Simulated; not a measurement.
# Te4S2H2, r2SCAN: a self-consistent calculation at fixed positions

Program: an electronic-structure code (development build), plane waves with its own PAW datasets. The cell is a known structure type with other elements put in, then strained and with its atoms displaced. It was generated, and needn't be a real material.

## Input

Lengths are in Å, energies in eV and positions fractional. Keys for the starting density, mixing and convergence are left out.

```yaml
crystal:
  lattice:
    - [3.870358, -0.024373, 0.005415]
    - [2.007242, -11.448193, -0.014349]
    - [-0.00543, -0.005785, -3.895456]
  atoms:
    - { symbol: Te, position: [0.927656, 0.149709, 0.763467] }
    - { symbol: Te, position: [0.083479, 0.852086, 0.262675] }
    - { symbol: Te, position: [0.573943, 0.853808, 0.751038] }
    - { symbol: Te, position: [0.420909, 0.147246, 0.234178] }
    - { symbol: S, position: [0.27693, 0.404935, 0.735057] }
    - { symbol: S, position: [0.687566, 0.598298, 0.267064] }
    - { symbol: H, position: [0.179828, 0.65171, 0.769025] }
    - { symbol: H, position: [0.810368, 0.354743, 0.268577] }
kpoints:
  mp_grid: { grid: [5, 2, 5], shift: [0.0, 0.5, 0.5] }
magnetization:
  spin_polarized: false
scf:
  occupations: { method: fermi_dirac }
  lower_state_search: "off"
hamiltonian:
  pseudopotentials: { kind: paw }
  xc: r2scan
basis:
  ecutwfc: 500
```

## Result

- Free energy: -29810.9505 eV per cell, -3726.3688 eV per atom (its zero depends on the PAW datasets)
- Energy extrapolated to zero smearing: -29810.8245 eV per cell
- Valence electrons: 78
- k-points at the start of the run: 25
- Spin: not polarised

Electrons near each atom are the smooth valence density's integral over a sphere (radii in Å: Te 1.40, S 1.32, H 0.66). The spheres may overlap, only waves up to 11 Å⁻¹ are summed, and the values aren't ionic charges.

| Atom | Electrons |
|---|---|
| Te 1 | 14.24 |
| Te 2 | 14.23 |
| Te 3 | 14.23 |
| Te 4 | 14.24 |
| S 5 | 4.77 |
| S 6 | 4.77 |
| H 7 | 0.40 |
| H 8 | 0.40 |

Long-wave Fourier components of the smooth valence density, as its integral over the cell times exp(-iG·r), in electrons:

| h k l | d, Å | Re | Im |
|---|---|---|---|
| 0 1 0 | 11.435 | 26.0 | -0.04 |
| 0 2 0 | 5.718 | -12.2 | 0.09 |
| 0 0 1 | 3.895 | 0.52 | 0.06 |
| 1 1 0 | 3.824 | -1.63 | -1.30 |
| 0 3 0 | 3.812 | -38.4 | 0.43 |
| 1 0 0 | 3.808 | -1.52 | -1.22 |
| 0 1 1 | 3.691 | 4.21 | -2.17 |
| 0 1 -1 | 3.684 | -1.65 | -2.09 |
| 1 2 0 | 3.469 | 3.39 | 0.26 |
| 1 -1 0 | 3.433 | 3.10 | 0.38 |
| 0 2 1 | 3.224 | -4.78 | -2.59 |
| 0 2 -1 | 3.215 | 3.75 | -2.50 |
| 1 3 0 | 2.973 | -4.53 | 0.29 |
| 1 -2 0 | 2.936 | -4.38 | 0.02 |

This state isn't known to be the ground state.
